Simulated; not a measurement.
# Re3Sb2, r2SCAN: a self-consistent calculation at fixed positions

Program: an electronic-structure code (development build), plane waves with its own PAW datasets. The cell is a known structure type with other elements put in, at an estimated volume. It was generated, and needn't be a real material.

## Input

Lengths are in Å, energies in eV and positions fractional. Keys for the starting density, mixing and convergence are left out.

```yaml
crystal:
  lattice:
    - [4.487202, 0.0, 0.0]
    - [-2.243601, 3.886033, 0.0]
    - [0.0, 0.0, 7.094128]
  atoms:
    - { symbol: Re, position: [0.3333, 0.6667, 0.63] }
    - { symbol: Re, position: [0.6667, 0.3333, 0.37] }
    - { symbol: Sb, position: [0.3333, 0.6667, 0.235] }
    - { symbol: Sb, position: [0.6667, 0.3333, 0.765] }
    - { symbol: Re, position: [0.0, 0.0, 0.0] }
kpoints:
  mp_grid: { grid: [5, 5, 3], shift: [0.0, 0.0, 0.5] }
magnetization:
  spin_polarized: false
scf:
  occupations: { method: fermi_dirac }
  lower_state_search: "off"
hamiltonian:
  pseudopotentials: { kind: paw }
  xc: r2scan
basis:
  ecutwfc: 500
```

## Result

- Free energy: -45631.8618 eV per cell, -9126.3724 eV per atom (its zero depends on the PAW datasets)
- Energy extrapolated to zero smearing: -45631.6999 eV per cell
- Valence electrons: 75
- k-points at the start of the run: 24
- Spin: not polarised

Electrons near each atom are the smooth valence density's integral over a sphere (radii in Å: Re 1.40, Sb 1.40). The spheres may overlap, only waves up to 11 Å⁻¹ are summed, and the values aren't ionic charges.

| Atom | Electrons |
|---|---|
| Re 1 | 13.33 |
| Re 2 | 13.33 |
| Sb 3 | 13.17 |
| Sb 4 | 13.17 |
| Re 5 | 13.13 |

Long-wave Fourier components of the smooth valence density, as its integral over the cell times exp(-iG·r), in electrons:

| h k l | d, Å | Re | Im |
|---|---|---|---|
| 0 0 1 | 7.094 | -2.43 | 0.00 |
| 0 1 0 | 3.886 | -10.6 | 0.00 |
| 1 0 0 | 3.886 | -10.6 | 0.00 |
| 1 -1 0 | 3.886 | -10.6 | 0.00 |
| 0 0 2 | 3.547 | -11.2 | 0.00 |
| 0 1 1 | 3.408 | 19.8 | 0.00 |
| 0 1 -1 | 3.408 | 9.54 | 0.00 |
| 1 0 1 | 3.408 | 9.54 | 0.00 |
| 1 0 -1 | 3.408 | 19.8 | 0.00 |
| 1 -1 1 | 3.408 | 19.8 | 0.00 |
| 1 -1 -1 | 3.408 | 9.55 | 0.00 |
| 0 1 2 | 2.620 | 29.6 | 0.00 |
| 0 1 -2 | 2.620 | 0.55 | 0.00 |
| 1 0 2 | 2.620 | 0.55 | 0.00 |

This state isn't known to be the ground state.
